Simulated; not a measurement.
# Cu2C2, r2SCAN0: a self-consistent calculation at fixed positions

Program: an electronic-structure code (development build), plane waves with its own PAW datasets. The cell is a known structure type with other elements put in, at an estimated volume. It was generated, and needn't be a real material.

## Input

Lengths are in Å, energies in eV and positions fractional. Keys for the starting density, mixing and convergence are left out.

```yaml
crystal:
  lattice:
    - [3.335499, 0.0, 0.0]
    - [-1.667749, 2.888629, 0.0]
    - [0.0, 0.0, 4.04877]
  atoms:
    - { symbol: Cu, position: [0.0, 0.0, 0.0] }
    - { symbol: Cu, position: [0.0, 0.0, 0.5] }
    - { symbol: C, position: [0.33333, 0.66667, 0.25] }
    - { symbol: C, position: [0.66666, 0.33333, 0.75] }
kpoints:
  mp_grid: { grid: [4, 4, 3], shift: [0, 0, 0] }
magnetization:
  spin_polarized: false
scf:
  occupations: { method: gaussian, width: 0.208 }
hamiltonian:
  pseudopotentials: { kind: paw }
  xc: r2scan0
basis:
  ecutwfc: 500
```

## Result

The hybrid ran on the mesh above. Its free energy and density were then corrected to a 6×6×5 mesh, by adding the change that an r2SCAN run showed between the two meshes.

- Free energy: -13751.5047 eV per cell, -3437.8762 eV per atom (its zero depends on the PAW datasets)
- Valence electrons: 46
- k-points at the start of the run: 8
- Spin: not polarised

Electrons near each atom are the smooth valence density's integral over a sphere (radii in Å: Cu 1.40, C 1.06). The spheres may overlap, only waves up to 11 Å⁻¹ are summed, and the values aren't ionic charges.

| Atom | Electrons |
|---|---|
| Cu 1 | 19.72 |
| Cu 2 | 19.72 |
| C 3 | 3.41 |
| C 4 | 3.41 |

Long-wave Fourier components of the smooth valence density, as its integral over the cell times exp(-iG·r), in electrons:

| h k l | d, Å | Re | Im |
|---|---|---|---|
| 1 0 0 | 2.889 | 26.5 | 0.00 |
| 1 -1 0 | 2.889 | 26.5 | 0.00 |
| 0 1 0 | 2.889 | 26.5 | 0.00 |
| 1 0 1 | 2.352 | -2.66 | 0.00 |
| 1 0 -1 | 2.352 | 2.66 | 0.00 |
| 1 -1 1 | 2.352 | 2.66 | 0.00 |
| 1 -1 -1 | 2.352 | -2.66 | 0.00 |
| 0 1 1 | 2.352 | 2.66 | 0.00 |
| 0 1 -1 | 2.352 | -2.66 | 0.00 |
| 0 0 2 | 2.024 | 20.7 | 0.00 |
| 2 -1 0 | 1.668 | 20.5 | 0.00 |
| 1 1 0 | 1.668 | 20.5 | 0.00 |
| 1 -2 0 | 1.668 | 20.5 | 0.00 |
| 1 0 2 | 1.658 | 19.8 | 0.00 |

This state isn't known to be the ground state.
